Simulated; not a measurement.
# NaF11Sc2Pd, r2SCAN: a self-consistent calculation at fixed positions

Program: an electronic-structure code (development build), plane waves with its own PAW datasets. The cell is a known structure type with other elements put in, then strained and with its atoms displaced. It was generated, and needn't be a real material.

## Input

Lengths are in Å, energies in eV and positions fractional. Keys for the starting density, mixing and convergence are left out.

```yaml
crystal:
  lattice:
    - [5.565669, -1.96155, 5.197631]
    - [-0.625759, 5.799273, -0.11463]
    - [-2.187094, -2.178517, 5.200463]
  atoms:
    - { symbol: Na, position: [0.996622, 0.989831, 0.997867] }
    - { symbol: F, position: [0.347426, 0.727134, 0.270173] }
    - { symbol: F, position: [0.657161, 0.268265, 0.736942] }
    - { symbol: F, position: [0.491119, 0.500061, 0.513707] }
    - { symbol: F, position: [0.696763, 0.215124, 0.23742] }
    - { symbol: F, position: [0.306515, 0.794049, 0.783399] }
    - { symbol: Sc, position: [0.237306, 0.504954, 0.490376] }
    - { symbol: Sc, position: [0.768667, 0.50844, 0.501523] }
    - { symbol: Pd, position: [0.491798, 0.001872, 0.9984] }
    - { symbol: F, position: [0.990602, 0.33126, 0.342739] }
    - { symbol: F, position: [0.987369, 0.660964, 0.668087] }
    - { symbol: F, position: [0.293117, 0.210686, 0.203787] }
    - { symbol: F, position: [0.694068, 0.778707, 0.812224] }
    - { symbol: F, position: [0.102877, 0.27344, 0.726655] }
    - { symbol: F, position: [0.895934, 0.758374, 0.270268] }
kpoints:
  mp_grid: { grid: [3, 4, 4], shift: [0.0, 0.0, 0.5] }
magnetization:
  spin_polarized: false
scf:
  occupations: { method: fermi_dirac }
  lower_state_search: "off"
hamiltonian:
  pseudopotentials: { kind: paw }
  xc: r2scan
basis:
  ecutwfc: 500
```

## Result

- Free energy: -21673.9241 eV per cell, -1444.9283 eV per atom (its zero depends on the PAW datasets)
- Energy extrapolated to zero smearing: -21673.7767 eV per cell
- Valence electrons: 126
- k-points at the start of the run: 24
- Spin: not polarised

Electrons near each atom are the smooth valence density's integral over a sphere (radii in Å: Na 1.40, F 0.96, Sc 1.40, Pd 1.40). The spheres may overlap, only waves up to 11 Å⁻¹ are summed, and the values aren't ionic charges.

| Atom | Electrons |
|---|---|
| Na 1 | 8.29 |
| F 2 | 6.70 |
| F 3 | 6.64 |
| F 4 | 6.73 |
| F 5 | 6.66 |
| F 6 | 6.66 |
| Sc 7 | 10.01 |
| Sc 8 | 9.93 |
| Pd 9 | 16.63 |
| F 10 | 6.72 |
| F 11 | 6.73 |
| F 12 | 6.70 |
| F 13 | 6.68 |
| F 14 | 6.65 |
| F 15 | 6.65 |

Long-wave Fourier components of the smooth valence density, as its integral over the cell times exp(-iG·r), in electrons:

| h k l | d, Å | Re | Im |
|---|---|---|---|
| 1 0 0 | 7.000 | -4.64 | -0.06 |
| 0 0 1 | 5.385 | -4.67 | 0.28 |
| 0 1 0 | 5.342 | -3.92 | 0.91 |
| 1 0 1 | 5.157 | -14.6 | -1.38 |
| 1 -1 0 | 4.826 | -12.3 | -0.31 |
| 1 -1 1 | 4.770 | -5.77 | -2.40 |
| 0 1 -1 | 4.330 | 55.9 | 2.73 |
| 1 1 0 | 3.836 | -6.64 | -0.56 |
| 1 0 -1 | 3.722 | -7.11 | 0.14 |
| 2 -1 1 | 3.642 | 0.12 | 2.10 |
| 2 0 1 | 3.502 | 37.4 | 1.30 |
| 2 0 0 | 3.500 | 3.95 | 3.99 |
| 0 1 1 | 3.416 | 35.9 | -0.12 |
| 2 -1 0 | 3.303 | 39.0 | 0.31 |

This state isn't known to be the ground state.
